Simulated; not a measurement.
# RuSr2H6, a composed functional: a self-consistent calculation at fixed positions

Program: an electronic-structure code (development build), plane waves with its own PAW datasets. The cell is a slab in vacuum. It was generated, and needn't be a real material.

## Input

Lengths are in Å, energies in eV and positions fractional. Keys for the starting density, mixing and convergence are left out.

```yaml
crystal:
  lattice:
    - [5.376574, 0.0, 0.0]
    - [-2.71075, -4.709363, 0.0]
    - [0.0, 0.0, 20.30907265]
  atoms:
    - { symbol: Ru, position: [0.720456, 0.306575, 0.58146784] }
    - { symbol: Sr, position: [0.706499, 0.274702, 0.4250624] }
    - { symbol: Sr, position: [0.05579, 0.97909, 0.53093329] }
    - { symbol: H, position: [0.179167, 0.808951, 0.4192109] }
    - { symbol: H, position: [0.167223, 0.255081, 0.4185954] }
    - { symbol: H, position: [0.556344, 0.465867, 0.5354259] }
    - { symbol: H, position: [0.562604, 0.013559, 0.53311987] }
    - { symbol: H, position: [0.014889, 0.455009, 0.53864465] }
    - { symbol: H, position: [0.738335, 0.808742, 0.41853216] }
kpoints:
  mp_grid: { grid: [4, 4, 1], shift: [0.0, 0.0, 0.0] }
magnetization:
  spin_polarized: false
scf:
  occupations: { method: fermi_dirac }
  lower_state_search: "off"
hamiltonian:
  pseudopotentials: { kind: paw }
  xc: { exchange: { rpw86: 0.57, pbe: 0.43 }, correlation: pbe }
efield:
  axis: 3
  dipole_correction: true
basis:
  ecutwfc: 420
```

## Result

- Free energy: -13127.9572 eV per cell, -1458.6619 eV per atom (its zero depends on the PAW datasets)
- Energy extrapolated to zero smearing: -13127.8698 eV per cell
- Valence electrons: 42
- k-points at the start of the run: 10
- Spin: not polarised

Electrons near each atom are the smooth valence density's integral over a sphere (radii in Å: Ru 1.40, Sr 1.40, H 0.66). The spheres may overlap, only waves up to 11 Å⁻¹ are summed, and the values aren't ionic charges.

| Atom | Electrons |
|---|---|
| Ru 1 | 15.22 |
| Sr 2 | 7.97 |
| Sr 3 | 8.01 |
| H 4 | 0.57 |
| H 5 | 0.58 |
| H 6 | 0.63 |
| H 7 | 0.68 |
| H 8 | 0.70 |
| H 9 | 0.56 |

Long-wave Fourier components of the smooth valence density, as its integral over the cell times exp(-iG·r), in electrons:

| h k l | d, Å | Re | Im |
|---|---|---|---|
| 0 0 1 | 20.309 | -37.6 | 4.34 |
| 0 0 2 | 10.155 | 26.1 | -7.68 |
| 0 0 3 | 6.770 | -11.2 | 9.42 |
| 0 0 4 | 5.077 | -2.61 | -9.49 |
| 0 1 0 | 4.709 | 1.00 | -17.4 |
| 1 -1 0 | 4.679 | -11.0 | -12.1 |
| 1 0 0 | 4.660 | 2.19 | 16.5 |
| 0 1 1 | 4.588 | 1.79 | 14.2 |
| 0 1 -1 | 4.588 | -4.71 | 16.2 |
| 1 -1 1 | 4.559 | 11.7 | 8.59 |
| 1 -1 -1 | 4.559 | 6.46 | 13.0 |
| 1 0 1 | 4.542 | -5.74 | -13.9 |
| 1 0 -1 | 4.542 | 0.88 | -14.4 |
| 0 1 2 | 4.272 | -2.76 | -7.61 |

This state isn't known to be the ground state.
